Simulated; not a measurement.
# Si4Y2Li4Ru2Zr, PBE: a self-consistent calculation at fixed positions

Program: an electronic-structure code (development build), plane waves with its own PAW datasets. The cell is a stack of two films. It was generated, and needn't be a real material.

## Input

Lengths are in Å, energies in eV and positions fractional. Keys for the starting density, mixing and convergence are left out.

```yaml
crystal:
  lattice:
    - [4.0404, -0.040768, 0.105586]
    - [-1.984893, -3.592963, -0.079731]
    - [0.367332, 0.108215, 14.906114]
  atoms:
    - { symbol: Si, position: [0.112787, 0.878568, 0.054054] }
    - { symbol: Si, position: [0.138576, 0.909619, 0.291217] }
    - { symbol: Si, position: [0.801975, 0.254829, 0.049571] }
    - { symbol: Si, position: [0.771789, 0.212068, 0.289614] }
    - { symbol: "Y", position: [0.455433, 0.56489, 0.178391] }
    - { symbol: "Y", position: [0.521274, 0.620498, 0.405496] }
    - { symbol: Li, position: [0.864123, 0.638141, 0.809315] }
    - { symbol: Li, position: [0.543205, 0.090264, 0.937292] }
    - { symbol: Li, position: [0.554926, 0.036068, 0.527073] }
    - { symbol: Li, position: [0.50491, 0.068243, 0.736002] }
    - { symbol: Ru, position: [0.811752, 0.644476, 0.578486] }
    - { symbol: Ru, position: [0.271664, 0.361789, 0.668239] }
    - { symbol: Zr, position: [0.212193, 0.374629, 0.869362] }
kpoints:
  mp_grid: { grid: [5, 5, 2], shift: [0.5, 0.5, 0.5] }
magnetization:
  spin_polarized: false
scf:
  occupations: { method: fermi_dirac }
  lower_state_search: "off"
hamiltonian:
  pseudopotentials: { kind: paw }
  xc: pbe
basis:
  ecutwfc: 420
```

## Result

- Free energy: -26995.0838 eV per cell, -2076.5449 eV per atom (its zero depends on the PAW datasets)
- Energy extrapolated to zero smearing: -26994.9165 eV per cell
- Valence electrons: 94
- k-points at the start of the run: 25
- Spin: not polarised

Electrons near each atom are the smooth valence density's integral over a sphere (radii in Å: Si 1.40, Y 1.40, Li 1.40, Ru 1.40, Zr 1.40). The spheres may overlap, only waves up to 11 Å⁻¹ are summed, and the values aren't ionic charges.

| Atom | Electrons |
|---|---|
| Si 1 | 3.55 |
| Si 2 | 3.78 |
| Si 3 | 3.69 |
| Si 4 | 3.78 |
| Y 5 | 9.12 |
| Y 6 | 9.09 |
| Li 7 | 3.18 |
| Li 8 | 3.81 |
| Li 9 | 3.23 |
| Li 10 | 3.33 |
| Ru 11 | 15.08 |
| Ru 12 | 15.04 |
| Zr 13 | 10.06 |

Long-wave Fourier components of the smooth valence density, as its integral over the cell times exp(-iG·r), in electrons:

| h k l | d, Å | Re | Im |
|---|---|---|---|
| 0 0 1 | 14.890 | -11.8 | 11.5 |
| 0 0 2 | 7.445 | -3.36 | -11.3 |
| 0 0 3 | 4.963 | 2.41 | 11.8 |
| 0 0 4 | 3.723 | -16.5 | 2.48 |
| 0 1 0 | 3.612 | -22.3 | -0.05 |
| 1 0 0 | 3.554 | -9.68 | -4.56 |
| 0 1 -1 | 3.523 | -3.59 | -3.98 |
| 0 1 1 | 3.498 | 17.5 | -15.2 |
| 1 -1 0 | 3.493 | 19.8 | 4.45 |
| 1 0 1 | 3.487 | 9.83 | -1.86 |
| 1 -1 1 | 3.441 | -7.26 | 10.8 |
| 1 0 -1 | 3.429 | -4.35 | -15.6 |
| 1 -1 -1 | 3.362 | -11.5 | 0.96 |
| 0 1 -2 | 3.270 | 1.30 | 1.29 |

This state isn't known to be the ground state.
